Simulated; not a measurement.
# SnSe2, PBE: a self-consistent calculation at fixed positions

Program: an electronic-structure code (development build), plane waves with its own PAW datasets. The cell is disordered. It was generated, and needn't be a real material.

## Input

Lengths are in Å, energies in eV and positions fractional. Keys for the starting density, mixing and convergence are left out.

```yaml
crystal:
  lattice:
    - [4.155958, -0.602704, 0.565202]
    - [-0.04828, 4.79711, -0.255085]
    - [0.474052, -0.024396, 4.440114]
  atoms:
    - { symbol: Sn, position: [0.077208, 0.735583, 0.531798] }
    - { symbol: Se, position: [0.697442, 0.170215, 0.347031] }
    - { symbol: Se, position: [0.327607, 0.364779, 0.940581] }
kpoints:
  mp_grid: { grid: [5, 4, 4], shift: [0.5, 0.5, 0.5] }
magnetization:
  spin_polarized: false
scf:
  occupations: { method: fermi_dirac }
  lower_state_search: "off"
hamiltonian:
  pseudopotentials: { kind: paw }
  xc: pbe
basis:
  ecutwfc: 420
```

## Result

- Free energy: -16962.1588 eV per cell, -5654.0529 eV per atom (its zero depends on the PAW datasets)
- Energy extrapolated to zero smearing: -16962.1240 eV per cell
- Valence electrons: 46
- k-points at the start of the run: 40
- Spin: not polarised

Electrons near each atom are the smooth valence density's integral over a sphere (radii in Å: Sn 1.40, Se 1.40). The spheres may overlap, only waves up to 11 Å⁻¹ are summed, and the values aren't ionic charges.

| Atom | Electrons |
|---|---|
| Sn 1 | 11.95 |
| Se 2 | 14.75 |
| Se 3 | 14.72 |

Long-wave Fourier components of the smooth valence density, as its integral over the cell times exp(-iG·r), in electrons:

| h k l | d, Å | Re | Im |
|---|---|---|---|
| 0 1 0 | 4.742 | -3.40 | -11.2 |
| 0 0 1 | 4.337 | -5.44 | -3.86 |
| 1 0 0 | 4.070 | -1.26 | -3.85 |
| 1 0 1 | 3.384 | 2.97 | -9.16 |
| 1 -1 0 | 3.345 | -4.95 | -2.66 |
| 0 1 -1 | 3.236 | -2.64 | -3.21 |
| 0 1 1 | 3.165 | -15.9 | -17.7 |
| 1 -1 1 | 2.960 | 21.9 | 19.4 |
| 1 1 0 | 2.883 | 6.37 | 24.8 |
| 1 0 -1 | 2.675 | -20.6 | -12.6 |
| 1 1 1 | 2.587 | -8.37 | -8.15 |
| 1 -1 -1 | 2.419 | 15.5 | -3.49 |
| 0 2 0 | 2.371 | -12.3 | 0.16 |
| 1 1 -1 | 2.250 | -9.70 | 3.81 |

This state isn't known to be the ground state.
